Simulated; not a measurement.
# N2Sm4S3, PBE: a self-consistent calculation at fixed positions

Program: an electronic-structure code (development build), plane waves with its own PAW datasets. The cell is strained, with displaced atoms. It was generated, and needn't be a real material.

## Input

Lengths are in Å, energies in eV and positions fractional. Keys for the starting density, mixing and convergence are left out.

```yaml
crystal:
  lattice:
    - [0.009573, 3.872055, 0.049712]
    - [6.535629, -1.919917, -0.021117]
    - [0.160213, 1.837369, -7.719737]
  atoms:
    - { symbol: "N", position: [0.303175, 0.942588, 0.351809] }
    - { symbol: "N", position: [0.743265, 0.064238, 0.641028] }
    - { symbol: Sm, position: [0.305846, 0.731118, 0.139692] }
    - { symbol: Sm, position: [0.720093, 0.266278, 0.864779] }
    - { symbol: S, position: [0.387718, 0.569786, 0.764647] }
    - { symbol: S, position: [0.591518, 0.432935, 0.213593] }
    - { symbol: S, position: [0.95238, 0.9861, 0.009444] }
    - { symbol: Sm, position: [0.127515, 0.861511, 0.645506] }
    - { symbol: Sm, position: [0.871326, 0.120896, 0.349758] }
kpoints:
  mp_grid: { grid: [5, 3, 3], shift: [0.0, 0.5, 0.0] }
magnetization:
  spin_polarized: false
scf:
  occupations: { method: methfessel_paxton, width: 0.144 }
  lower_state_search: "off"
hamiltonian:
  pseudopotentials: { kind: paw }
  xc: pbe
basis:
  ecutwfc: 420
```

## Result

- Free energy: -36448.8787 eV per cell, -4049.8754 eV per atom (its zero depends on the PAW datasets)
- Energy extrapolated to zero smearing: -36448.8550 eV per cell
- Valence electrons: 92
- k-points at the start of the run: 23
- Spin: not polarised

Electrons near each atom are the smooth valence density's integral over a sphere (radii in Å: N 1.02, Sm 1.40, S 1.32). The spheres may overlap, only waves up to 11 Å⁻¹ are summed, and the values aren't ionic charges.

| Atom | Electrons |
|---|---|
| N 1 | 4.90 |
| N 2 | 4.85 |
| Sm 3 | 13.85 |
| Sm 4 | 13.78 |
| S 5 | 5.35 |
| S 6 | 5.36 |
| S 7 | 5.48 |
| Sm 8 | 13.81 |
| Sm 9 | 13.89 |

Long-wave Fourier components of the smooth valence density, as its integral over the cell times exp(-iG·r), in electrons:

| h k l | d, Å | Re | Im |
|---|---|---|---|
| 0 0 1 | 7.743 | 2.60 | -0.86 |
| 0 1 0 | 6.539 | 20.3 | 1.36 |
| 0 1 1 | 5.045 | -10.7 | -1.99 |
| 0 1 -1 | 4.948 | -17.0 | 0.58 |
| 0 0 2 | 3.871 | -14.8 | -1.66 |
| 1 0 0 | 3.630 | 4.83 | 1.40 |
| 1 -1 0 | 3.629 | -17.3 | 3.32 |
| 1 0 1 | 3.599 | -13.5 | 3.77 |
| 1 -1 1 | 3.580 | 5.50 | 0.06 |
| 0 1 2 | 3.360 | 32.1 | 0.82 |
| 0 1 -2 | 3.303 | -24.8 | -1.44 |
| 0 2 0 | 3.270 | -6.80 | -0.17 |
| 1 -1 -1 | 3.054 | -14.3 | 1.85 |
| 1 0 -1 | 3.044 | -2.67 | -0.54 |

This state isn't known to be the ground state.
